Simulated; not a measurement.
# Sr2Au2Sn2, r2SCAN: a self-consistent calculation at fixed positions

Program: an electronic-structure code (development build), plane waves with its own PAW datasets. The cell is a known structure type with other elements put in, at an estimated volume, with no exact symmetry. It was generated, and needn't be a real material.

## Input

Lengths are in Å, energies in eV and positions fractional. Keys for the starting density, mixing and convergence are left out.

```yaml
crystal:
  lattice:
    - [2.3514075, 4.0789226, 0.01044176]
    - [-2.34795504, 4.07692925, 0.00427793]
    - [0.01115374, 0.01537844, 8.69450708]
  atoms:
    - { symbol: Sr, position: [0.316419, 0.353481, 0.240252] }
    - { symbol: Sr, position: [0.624311, 0.695438, 0.757855] }
    - { symbol: Au, position: [0.002522, 0.989303, 0.999091] }
    - { symbol: Au, position: [0.012543, 0.004246, 0.498704] }
    - { symbol: Sn, position: [0.350082, 0.317037, 0.75146] }
    - { symbol: Sn, position: [0.678819, 0.667423, 0.2502] }
kpoints:
  mp_grid: { grid: [5, 5, 2], shift: [0.5, 0.5, 0.5] }
magnetization:
  spin_polarized: false
scf:
  occupations: { method: cold, width: 0.1533 }
  lower_state_search: "off"
hamiltonian:
  pseudopotentials: { kind: paw }
  xc: r2scan
basis:
  ecutwfc: 500
```

## Result

- Free energy: -45511.1167 eV per cell, -7585.1861 eV per atom (its zero depends on the PAW datasets)
- Energy extrapolated to zero smearing: -45511.1163 eV per cell
- Valence electrons: 86
- k-points at the start of the run: 25
- Spin: not polarised

Electrons near each atom are the smooth valence density's integral over a sphere (radii in Å: Sr 1.40, Au 1.40, Sn 1.40). The spheres may overlap, only waves up to 11 Å⁻¹ are summed, and the values aren't ionic charges.

| Atom | Electrons |
|---|---|
| Sr 1 | 8.29 |
| Sr 2 | 8.31 |
| Au 3 | 17.72 |
| Au 4 | 17.69 |
| Sn 5 | 12.39 |
| Sn 6 | 12.37 |

Long-wave Fourier components of the smooth valence density, as its integral over the cell times exp(-iG·r), in electrons:

| h k l | d, Å | Re | Im |
|---|---|---|---|
| 0 0 1 | 8.694 | 1.08 | -0.04 |
| 0 0 2 | 4.347 | -4.11 | 0.48 |
| 1 1 0 | 4.078 | 12.6 | -0.52 |
| 1 0 0 | 4.073 | 11.8 | -1.73 |
| 0 1 0 | 4.070 | 14.1 | 1.03 |
| 1 1 1 | 3.697 | -6.32 | 3.28 |
| 1 0 1 | 3.694 | 6.78 | -2.61 |
| 0 1 -1 | 3.687 | -7.50 | -1.15 |
| 1 1 -1 | 3.687 | 5.78 | 1.31 |
| 0 1 1 | 3.686 | 6.76 | 3.53 |
| 1 0 -1 | 3.683 | -7.47 | 3.93 |
| 1 1 2 | 2.979 | 36.8 | -0.55 |
| 1 0 2 | 2.978 | 35.8 | -0.83 |
| 0 1 -2 | 2.972 | 35.5 | -0.24 |

This state isn't known to be the ground state.
